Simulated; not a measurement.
# Hf2B2F8, a composed functional: a self-consistent calculation at fixed positions

Program: an electronic-structure code (development build), plane waves with its own PAW datasets. The cell is a slab in vacuum. It was generated, and needn't be a real material.

## Input

Lengths are in Å, energies in eV and positions fractional. Keys for the starting density, mixing and convergence are left out.

```yaml
crystal:
  lattice:
    - [5.65992, 0.0, 0.0]
    - [-1.567816, -5.318933, 0.0]
    - [0.0, 0.0, 20.39118486]
  atoms:
    - { symbol: Hf, position: [0.819076, 0.684548, 0.41684679] }
    - { symbol: Hf, position: [0.655761, 0.849824, 0.58315321] }
    - { symbol: B, position: [0.030126, 0.488178, 0.52578459] }
    - { symbol: B, position: [0.409128, 0.055407, 0.47876502] }
    - { symbol: F, position: [0.190233, 0.001645, 0.43381311] }
    - { symbol: F, position: [0.84789, 0.671322, 0.52972036] }
    - { symbol: F, position: [0.532132, 0.347253, 0.44064006] }
    - { symbol: F, position: [0.053539, 0.464436, 0.45016369] }
    - { symbol: F, position: [0.284623, 0.580037, 0.56385191] }
    - { symbol: F, position: [0.399521, 0.087847, 0.56053947] }
    - { symbol: F, position: [0.937637, 0.23051, 0.56724036] }
    - { symbol: F, position: [0.624404, 0.893469, 0.46892211] }
kpoints:
  mp_grid: { grid: [4, 4, 1], shift: [0.0, 0.5, 0.0] }
magnetization:
  spin_polarized: false
scf:
  occupations: { method: fermi_dirac }
  lower_state_search: "off"
hamiltonian:
  pseudopotentials: { kind: paw }
  xc: { exchange: { rpw86: 0.17, pbe: 0.83 }, correlation: vwn5 }
efield:
  axis: 3
  dipole_correction: true
basis:
  ecutwfc: 420
```

## Result

- Free energy: -38503.3284 eV per cell, -3208.6107 eV per atom (its zero depends on the PAW datasets)
- Energy extrapolated to zero smearing: -38503.0246 eV per cell
- Valence electrons: 114
- k-points at the start of the run: 8
- Spin: not polarised

Electrons near each atom are the smooth valence density's integral over a sphere (radii in Å: Hf 1.40, B 1.15, F 0.96). The spheres may overlap, only waves up to 11 Å⁻¹ are summed, and the values aren't ionic charges.

| Atom | Electrons |
|---|---|
| Hf 1 | 23.90 |
| Hf 2 | 23.90 |
| B 3 | 3.41 |
| B 4 | 3.15 |
| F 5 | 6.76 |
| F 6 | 6.84 |
| F 7 | 6.72 |
| F 8 | 6.76 |
| F 9 | 6.75 |
| F 10 | 6.70 |
| F 11 | 6.73 |
| F 12 | 6.78 |

Long-wave Fourier components of the smooth valence density, as its integral over the cell times exp(-iG·r), in electrons:

| h k l | d, Å | Re | Im |
|---|---|---|---|
| 0 0 1 | 20.391 | -103 | 0.69 |
| 0 0 2 | 10.196 | 71.9 | -1.09 |
| 0 0 3 | 6.797 | -31.4 | 1.01 |
| 1 0 0 | 5.429 | -2.28 | 32.6 |
| 0 1 0 | 5.319 | 3.14 | 33.6 |
| 1 0 1 | 5.246 | 2.90 | -37.2 |
| 1 0 -1 | 5.246 | 1.00 | -18.8 |
| 0 1 1 | 5.147 | -1.43 | -19.5 |
| 0 1 -1 | 5.147 | -3.67 | -38.6 |
| 0 0 4 | 5.098 | -7.96 | -0.36 |
| 1 0 2 | 4.792 | -2.71 | 31.3 |
| 1 0 -2 | 4.792 | 0.56 | 0.86 |
| 0 1 2 | 4.716 | -0.77 | 1.10 |
| 0 1 -2 | 4.716 | 2.72 | 32.9 |

This state isn't known to be the ground state.
